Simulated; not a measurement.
# Pd2Os2Se10K2, a composed functional: a self-consistent calculation at fixed positions

Program: an electronic-structure code (development build), plane waves with its own PAW datasets. The cell is a known structure type with other elements put in, at an estimated volume. It was generated, and needn't be a real material.

## Input

Lengths are in Å, energies in eV and positions fractional. Keys for the starting density, mixing and convergence are left out.

```yaml
crystal:
  lattice:
    - [6.119259, 0.0, 0.0]
    - [0.0, 7.237555, 0.0]
    - [-1.897159, 0.0, 8.621603]
  atoms:
    - { symbol: Pd, position: [0.5, 0.0, 0.5] }
    - { symbol: Pd, position: [0.5, 0.5, 0.5] }
    - { symbol: Os, position: [0.1188, 0.25, 0.6075] }
    - { symbol: Os, position: [0.8812, 0.75, 0.3925] }
    - { symbol: Se, position: [0.72847, 0.25, 0.63669] }
    - { symbol: Se, position: [0.27153, 0.75, 0.36331] }
    - { symbol: Se, position: [0.7201, 0.25, 0.89906] }
    - { symbol: Se, position: [0.2799, 0.75, 0.10094] }
    - { symbol: Se, position: [0.0389, 0.75, 0.66621] }
    - { symbol: Se, position: [0.9611, 0.25, 0.33379] }
    - { symbol: Se, position: [0.31551, 0.98614, 0.71983] }
    - { symbol: Se, position: [0.68449, 0.48614, 0.28017] }
    - { symbol: Se, position: [0.68449, 0.01386, 0.28017] }
    - { symbol: Se, position: [0.31551, 0.51386, 0.71983] }
    - { symbol: K, position: [0.2612, 0.25, 0.0455] }
    - { symbol: K, position: [0.7388, 0.75, 0.9545] }
kpoints:
  mp_grid: { grid: [3, 3, 2], shift: [0.0, 0.0, 0.5] }
magnetization:
  spin_polarized: false
scf:
  occupations: { method: fermi_dirac, width: 0.0307 }
  lower_state_search: "off"
hamiltonian:
  pseudopotentials: { kind: paw }
  xc: { exchange: r2scan, correlation: pbe }
total_charge: 1
basis:
  ecutwfc: 500
```

## Result

- Free energy: -94634.7538 eV per cell, -5914.6721 eV per atom (its zero depends on the PAW datasets)
- Energy extrapolated to zero smearing: -94634.7392 eV per cell
- Valence electrons: 245
- k-points at the start of the run: 6
- Spin: not polarised

Electrons near each atom are the smooth valence density's integral over a sphere (radii in Å: Pd 1.40, Os 1.40, Se 1.40, K 1.40). The spheres may overlap, only waves up to 11 Å⁻¹ are summed, and the values aren't ionic charges.

| Atom | Electrons |
|---|---|
| Pd 1 | 17.43 |
| Pd 2 | 17.43 |
| Os 3 | 14.95 |
| Os 4 | 14.95 |
| Se 5 | 15.26 |
| Se 6 | 15.26 |
| Se 7 | 15.01 |
| Se 8 | 15.01 |
| Se 9 | 15.20 |
| Se 10 | 15.20 |
| Se 11 | 15.25 |
| Se 12 | 15.25 |
| Se 13 | 15.25 |
| Se 14 | 15.25 |
| K 15 | 7.81 |
| K 16 | 7.81 |

Long-wave Fourier components of the smooth valence density, as its integral over the cell times exp(-iG·r), in electrons:

| h k l | d, Å | Re | Im |
|---|---|---|---|
| 0 0 1 | 8.622 | -63.2 | 0.00 |
| 1 0 0 | 5.976 | -17.2 | 0.00 |
| 0 1 1 | 5.543 | 21.6 | 0.00 |
| 0 1 -1 | 5.543 | -21.6 | 0.00 |
| 1 0 -1 | 5.496 | -22.2 | 0.00 |
| 1 1 0 | 4.608 | 32.9 | 0.00 |
| 1 -1 0 | 4.608 | -32.9 | 0.00 |
| 1 0 1 | 4.481 | 28.1 | 0.00 |
| 1 1 -1 | 4.377 | 14.6 | 0.00 |
| 1 -1 -1 | 4.377 | -14.6 | 0.00 |
| 0 0 2 | 4.311 | -11.9 | 0.00 |
| 1 0 -2 | 3.918 | 24.0 | 0.00 |
| 1 1 1 | 3.810 | -13.4 | 0.00 |
| 1 -1 1 | 3.810 | 13.4 | 0.00 |

This state isn't known to be the ground state.
